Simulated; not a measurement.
# Rb4Ge2S5Mg, PBE: a self-consistent calculation at fixed positions

Program: an electronic-structure code (development build), plane waves with its own PAW datasets. The cell is a crystal's, with a point defect. It was generated, and needn't be a real material.

## Input

Lengths are in Å, energies in eV and positions fractional. Keys for the starting density, mixing and convergence are left out.

```yaml
crystal:
  lattice:
    - [-0.015243, 6.891202, 0.004871]
    - [6.542509, -3.460439, -0.039598]
    - [1.181874, 3.437438, -7.956622]
  atoms:
    - { symbol: Rb, position: [0.890363, 0.581076, 0.807031] }
    - { symbol: Rb, position: [0.124058, 0.440287, 0.18867] }
    - { symbol: Rb, position: [0.273505, 0.18584, 0.640454] }
    - { symbol: Rb, position: [0.705286, 0.78998, 0.369863] }
    - { symbol: Ge, position: [0.435357, 0.046839, 0.178122] }
    - { symbol: Ge, position: [0.568927, 0.944734, 0.814558] }
    - { symbol: S, position: [0.732025, 0.002165, 0.004645] }
    - { symbol: S, position: [0.262957, 0.003499, 0.002794] }
    - { symbol: Mg, position: [0.567816, 0.35574, 0.220672] }
    - { symbol: S, position: [0.432693, 0.633679, 0.776307] }
    - { symbol: S, position: [0.181979, 0.818689, 0.405414] }
    - { symbol: S, position: [0.808353, 0.179841, 0.590995] }
kpoints:
  mp_grid: { grid: [3, 3, 3], shift: [0.0, 0.0, 0.0] }
magnetization:
  spin_polarized: false
scf:
  occupations: { method: fermi_dirac }
  lower_state_search: "off"
hamiltonian:
  pseudopotentials: { kind: paw }
  xc: pbe
total_charge: 1
basis:
  ecutwfc: 420
```

## Result

- Free energy: -28104.6037 eV per cell, -2342.0503 eV per atom (its zero depends on the PAW datasets)
- Energy extrapolated to zero smearing: -28104.5483 eV per cell
- Valence electrons: 103
- k-points at the start of the run: 14
- Spin: not polarised

Electrons near each atom are the smooth valence density's integral over a sphere (radii in Å: Rb 1.40, Ge 1.40, S 1.32, Mg 1.40). The spheres may overlap, only waves up to 11 Å⁻¹ are summed, and the values aren't ionic charges.

| Atom | Electrons |
|---|---|
| Rb 1 | 7.44 |
| Rb 2 | 7.45 |
| Rb 3 | 7.46 |
| Rb 4 | 7.47 |
| Ge 5 | 13.62 |
| Ge 6 | 13.43 |
| S 7 | 5.44 |
| S 8 | 5.39 |
| Mg 9 | 9.20 |
| S 10 | 5.41 |
| S 11 | 5.33 |
| S 12 | 5.32 |

Long-wave Fourier components of the smooth valence density, as its integral over the cell times exp(-iG·r), in electrons:

| h k l | d, Å | Re | Im |
|---|---|---|---|
| 0 0 1 | 7.952 | 10.4 | -3.40 |
| 0 1 0 | 6.458 | 21.0 | -1.41 |
| 1 -1 0 | 5.833 | -15.6 | -3.50 |
| 1 0 1 | 5.809 | -17.0 | 3.75 |
| 1 -1 1 | 5.553 | -26.6 | -0.46 |
| 1 0 0 | 5.541 | -24.5 | 1.31 |
| 0 1 1 | 5.438 | -1.26 | 1.76 |
| 0 1 -1 | 4.674 | 14.4 | -3.83 |
| 1 -1 -1 | 4.153 | 3.60 | -0.92 |
| 1 0 2 | 4.141 | 3.71 | 0.81 |
| 0 0 2 | 3.976 | -24.1 | -2.76 |
| 1 -1 2 | 3.861 | -1.62 | 4.74 |
| 1 0 -1 | 3.859 | -2.85 | -4.65 |
| 1 -2 0 | 3.672 | -3.61 | 2.48 |

This state isn't known to be the ground state.
